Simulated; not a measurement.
# In2Sb4S8Br2, a composed functional: a self-consistent calculation at fixed positions

Program: an electronic-structure code (development build), plane waves with its own PAW datasets. The cell is a known structure type with other elements put in, then strained and with its atoms displaced. It was generated, and needn't be a real material.

## Input

Lengths are in Å, energies in eV and positions fractional. Keys for the starting density, mixing and convergence are left out.

```yaml
crystal:
  lattice:
    - [0.08493, 3.86737, 0.00043]
    - [10.115731, -1.714558, 0.066639]
    - [-4.718775, 1.831319, -10.504779]
  atoms:
    - { symbol: In, position: [0.174661, 0.882275, 0.559806] }
    - { symbol: In, position: [0.826668, 0.113638, 0.439554] }
    - { symbol: Sb, position: [0.45289, 0.685587, 0.781792] }
    - { symbol: Sb, position: [0.548242, 0.320741, 0.225808] }
    - { symbol: Sb, position: [0.799315, 0.697124, 0.094888] }
    - { symbol: Sb, position: [0.207511, 0.308047, 0.903074] }
    - { symbol: S, position: [0.177508, 0.496852, 0.136283] }
    - { symbol: S, position: [0.820577, 0.503477, 0.865401] }
    - { symbol: S, position: [0.394301, 0.820835, 0.014946] }
    - { symbol: S, position: [0.599478, 0.172299, 0.981898] }
    - { symbol: S, position: [0.044872, 0.86089, 0.783328] }
    - { symbol: S, position: [0.952056, 0.144723, 0.211702] }
    - { symbol: Br, position: [0.60575, 0.68216, 0.468553] }
    - { symbol: Br, position: [0.403714, 0.316806, 0.528407] }
    - { symbol: S, position: [0.289211, 0.925752, 0.352679] }
    - { symbol: S, position: [0.721208, 0.078837, 0.654845] }
kpoints:
  mp_grid: { grid: [5, 2, 2], shift: [0.0, 0.5, 0.5] }
magnetization:
  spin_polarized: false
scf:
  occupations: { method: fermi_dirac }
  lower_state_search: "off"
hamiltonian:
  pseudopotentials: { kind: paw }
  xc: { exchange: { slater: 0.25, rpbe: 0.75 }, correlation: pbe }
basis:
  ecutwfc: 420
```

## Result

- Free energy: -49523.4645 eV per cell, -3095.2165 eV per atom (its zero depends on the PAW datasets)
- Energy extrapolated to zero smearing: -49523.4641 eV per cell
- Valence electrons: 148
- k-points at the start of the run: 10
- Spin: not polarised

Electrons near each atom are the smooth valence density's integral over a sphere (radii in Å: In 1.40, Sb 1.40, S 1.32, Br 1.40). The spheres may overlap, only waves up to 11 Å⁻¹ are summed, and the values aren't ionic charges.

| Atom | Electrons |
|---|---|
| In 1 | 11.39 |
| In 2 | 11.38 |
| Sb 3 | 12.93 |
| Sb 4 | 12.90 |
| Sb 5 | 12.85 |
| Sb 6 | 12.82 |
| S 7 | 5.20 |
| S 8 | 5.22 |
| S 9 | 5.29 |
| S 10 | 5.19 |
| S 11 | 5.23 |
| S 12 | 5.24 |
| Br 13 | 6.11 |
| Br 14 | 6.11 |
| S 15 | 5.28 |
| S 16 | 5.24 |

Long-wave Fourier components of the smooth valence density, as its integral over the cell times exp(-iG·r), in electrons:

| h k l | d, Å | Re | Im |
|---|---|---|---|
| 0 0 1 | 10.473 | 7.23 | 0.14 |
| 0 1 0 | 9.219 | 2.50 | 0.42 |
| 0 1 -1 | 9.049 | -10.7 | 0.04 |
| 0 1 1 | 5.817 | -40.6 | 1.04 |
| 0 1 -2 | 5.690 | -2.77 | 1.38 |
| 0 0 2 | 5.237 | 7.48 | 1.49 |
| 0 2 -1 | 5.074 | -14.6 | 0.10 |
| 0 2 0 | 4.610 | -30.1 | 0.83 |
| 0 2 -2 | 4.524 | -1.99 | -0.81 |
| 0 1 2 | 3.905 | 23.1 | 0.41 |
| 0 1 -3 | 3.840 | -20.0 | 0.88 |
| 1 0 0 | 3.810 | -9.55 | 0.12 |
| 1 -1 1 | 3.750 | -6.57 | 0.48 |
| 1 0 1 | 3.695 | 13.8 | -0.27 |

This state isn't known to be the ground state.
